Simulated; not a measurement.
# Yb2Pt6, PBE +U: a self-consistent calculation at fixed positions

Program: an electronic-structure code (development build), plane waves with its own PAW datasets. The cell matches entry 1539219 of the Crystallography Open Database, at 0.962 times its volume per atom.

## Input

Lengths are in Å, energies in eV and positions fractional. Keys for the starting density, mixing and convergence are left out.

```yaml
crystal:
  lattice:
    - [4.00350065, 0.0, 4.00350065]
    - [0.0, 4.00350065, 0.0]
    - [4.00350065, 0.0, -4.00350065]
  atoms:
    - { symbol: Yb, position: [0.0, 0.0, 0.0] }
    - { symbol: Yb, position: [0.5, 0.0, 0.5] }
    - { symbol: Pt, position: [0.25, 0.5, 0.75] }
    - { symbol: Pt, position: [0.75, 0.5, 0.25] }
    - { symbol: Pt, position: [0.0, 0.0, 0.5] }
    - { symbol: Pt, position: [0.5, 0.0, 0.0] }
    - { symbol: Pt, position: [0.25, 0.5, 0.25] }
    - { symbol: Pt, position: [0.75, 0.5, 0.75] }
kpoints:
  mp_grid: { grid: [3, 5, 3], shift: [0.0, 0.5, 0.0] }
magnetization:
  spin_polarized: true
scf:
  occupations: { method: fermi_dirac, width: 0.0241 }
hamiltonian:
  pseudopotentials: { kind: paw }
  xc: pbe
  hubbard:
    projectors: all-electron-ortho-atomic
    sites: [{ species: Yb, l: f, u_eff: 4.15 }]
basis:
  ecutwfc: 420
```

## Result

- Free energy: -102732.5504 eV per cell, -12841.5688 eV per atom (its zero depends on the PAW datasets)
- Energy extrapolated to zero smearing: -102732.5343 eV per cell
- Valence electrons: 156
- k-points at the start of the run: 23 (the crystal's symmetry wasn't imposed)
- Spin: collinear
- Total spin moment of the cell: about 1.6 μB

Electrons near each atom are the smooth valence density's integral over a sphere (radii in Å: Yb 1.40, Pt 1.40). The spheres may overlap, only waves up to 11 Å⁻¹ are summed, and the values aren't ionic charges. The spin moments are the program's own, from other spheres that don't overlap.

| Atom | Electrons | Spin moment, μB |
|---|---|---|
| Yb 1 | 22.39 | 0.72 |
| Yb 2 | 22.39 | 0.72 |
| Pt 3 | 17.12 | 0.02 |
| Pt 4 | 17.12 | 0.02 |
| Pt 5 | 17.12 | 0.04 |
| Pt 6 | 17.12 | 0.04 |
| Pt 7 | 17.12 | 0.04 |
| Pt 8 | 17.12 | 0.04 |

Long-wave Fourier components of the smooth valence density, as its integral over the cell times exp(-iG·r), in electrons:

| h k l | d, Å | Re | Im |
|---|---|---|---|
| 0 1 0 | 4.003 | 11.1 | 0.00 |
| 1 0 1 | 4.003 | 11.1 | 0.00 |
| 1 0 -1 | 4.003 | 11.0 | 0.00 |
| 0 0 2 | 2.831 | 11.0 | 0.00 |
| 1 1 1 | 2.831 | 11.0 | 0.00 |
| 1 1 -1 | 2.831 | 11.0 | 0.00 |
| 1 -1 1 | 2.831 | 11.0 | 0.00 |
| 1 -1 -1 | 2.831 | 11.0 | 0.00 |
| 2 0 0 | 2.831 | 11.0 | 0.00 |
| 0 1 2 | 2.311 | 75.0 | 0.00 |
| 0 1 -2 | 2.311 | 75.0 | 0.00 |
| 2 1 0 | 2.311 | 75.0 | 0.00 |
| 2 -1 0 | 2.311 | 75.0 | 0.00 |
| 0 2 0 | 2.002 | 61.7 | 0.00 |

This state isn't known to be the ground state.
